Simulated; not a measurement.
# Sc10Sn6, a composed functional: a self-consistent calculation at fixed positions

Program: an electronic-structure code (development build), plane waves with its own PAW datasets. The cell is strained, with displaced atoms. It was generated, and needn't be a real material.

## Input

Lengths are in Å, energies in eV and positions fractional. Keys for the starting density, mixing and convergence are left out.

```yaml
crystal:
  lattice:
    - [8.58289, -0.317114, -0.102744]
    - [-4.566074, 7.28445, 0.264353]
    - [-0.074508, 0.178343, 6.346804]
  atoms:
    - { symbol: Sc, position: [0.247793, 6.7e-05, 0.252524] }
    - { symbol: Sc, position: [0.234789, 0.237963, 0.74646] }
    - { symbol: Sc, position: [0.993501, 0.226797, 0.245774] }
    - { symbol: Sc, position: [0.760585, 0.999092, 0.748247] }
    - { symbol: Sc, position: [0.762752, 0.7614, 0.245317] }
    - { symbol: Sc, position: [0.996021, 0.763892, 0.746431] }
    - { symbol: Sc, position: [0.335877, 0.669821, 0.996576] }
    - { symbol: Sc, position: [0.657109, 0.327892, 0.498629] }
    - { symbol: Sc, position: [0.665644, 0.328419, 0.00259] }
    - { symbol: Sc, position: [0.336498, 0.676918, 0.490272] }
    - { symbol: Sn, position: [0.605786, 0.998646, 0.24221] }
    - { symbol: Sn, position: [0.617122, 0.608714, 0.748596] }
    - { symbol: Sn, position: [0.003466, 0.601193, 0.241223] }
    - { symbol: Sn, position: [0.404224, 0.998521, 0.74797] }
    - { symbol: Sn, position: [0.389797, 0.40184, 0.256258] }
    - { symbol: Sn, position: [0.001647, 0.400231, 0.738722] }
kpoints:
  mp_grid: { grid: [3, 3, 3], shift: [0.0, 0.0, 0.5] }
magnetization:
  spin_polarized: false
scf:
  occupations: { method: fermi_dirac }
  lower_state_search: "off"
hamiltonian:
  pseudopotentials: { kind: paw }
  xc: { exchange: { slater: 0.56, b88: 0.44 }, correlation: lda }
basis:
  ecutwfc: 420
```

## Result

- Free energy: -57087.6286 eV per cell, -3567.9768 eV per atom (its zero depends on the PAW datasets)
- Energy extrapolated to zero smearing: -57087.4200 eV per cell
- Valence electrons: 194
- k-points at the start of the run: 14
- Spin: not polarised

Electrons near each atom are the smooth valence density's integral over a sphere (radii in Å: Sc 1.40, Sn 1.40). The spheres may overlap, only waves up to 11 Å⁻¹ are summed, and the values aren't ionic charges.

| Atom | Electrons |
|---|---|
| Sc 1 | 9.43 |
| Sc 2 | 9.38 |
| Sc 3 | 9.46 |
| Sc 4 | 9.46 |
| Sc 5 | 9.40 |
| Sc 6 | 9.46 |
| Sc 7 | 9.55 |
| Sc 8 | 9.55 |
| Sc 9 | 9.54 |
| Sc 10 | 9.57 |
| Sn 11 | 12.55 |
| Sn 12 | 12.49 |
| Sn 13 | 12.48 |
| Sn 14 | 12.52 |
| Sn 15 | 12.48 |
| Sn 16 | 12.48 |

Long-wave Fourier components of the smooth valence density, as the integral over the cell of the density times exp(-iG·r), in electrons:

| h k l | d, Å | Re | Im |
|---|---|---|---|
| 1 -1 0 | 7.587 | -13.1 | 1.21 |
| 1 0 0 | 7.104 | -12.4 | 1.13 |
| 0 1 0 | 7.103 | -10.1 | 1.19 |
| 0 0 1 | 6.338 | -0.47 | -0.60 |
| 1 -1 -1 | 4.984 | -2.12 | -0.06 |
| 0 1 1 | 4.868 | 0.17 | 1.09 |
| 1 0 1 | 4.756 | -1.21 | 2.08 |
| 1 -1 1 | 4.752 | 0.59 | 0.93 |
| 1 0 -1 | 4.702 | 1.96 | 0.57 |
| 0 1 -1 | 4.601 | 0.61 | 0.70 |
| 2 -1 0 | 4.282 | -6.15 | 1.83 |
| 1 -2 0 | 4.281 | -9.63 | 0.95 |
| 1 1 0 | 4.019 | -10.1 | 0.53 |
| 2 -2 0 | 3.794 | 2.53 | 0.40 |

This state isn't known to be the ground state.
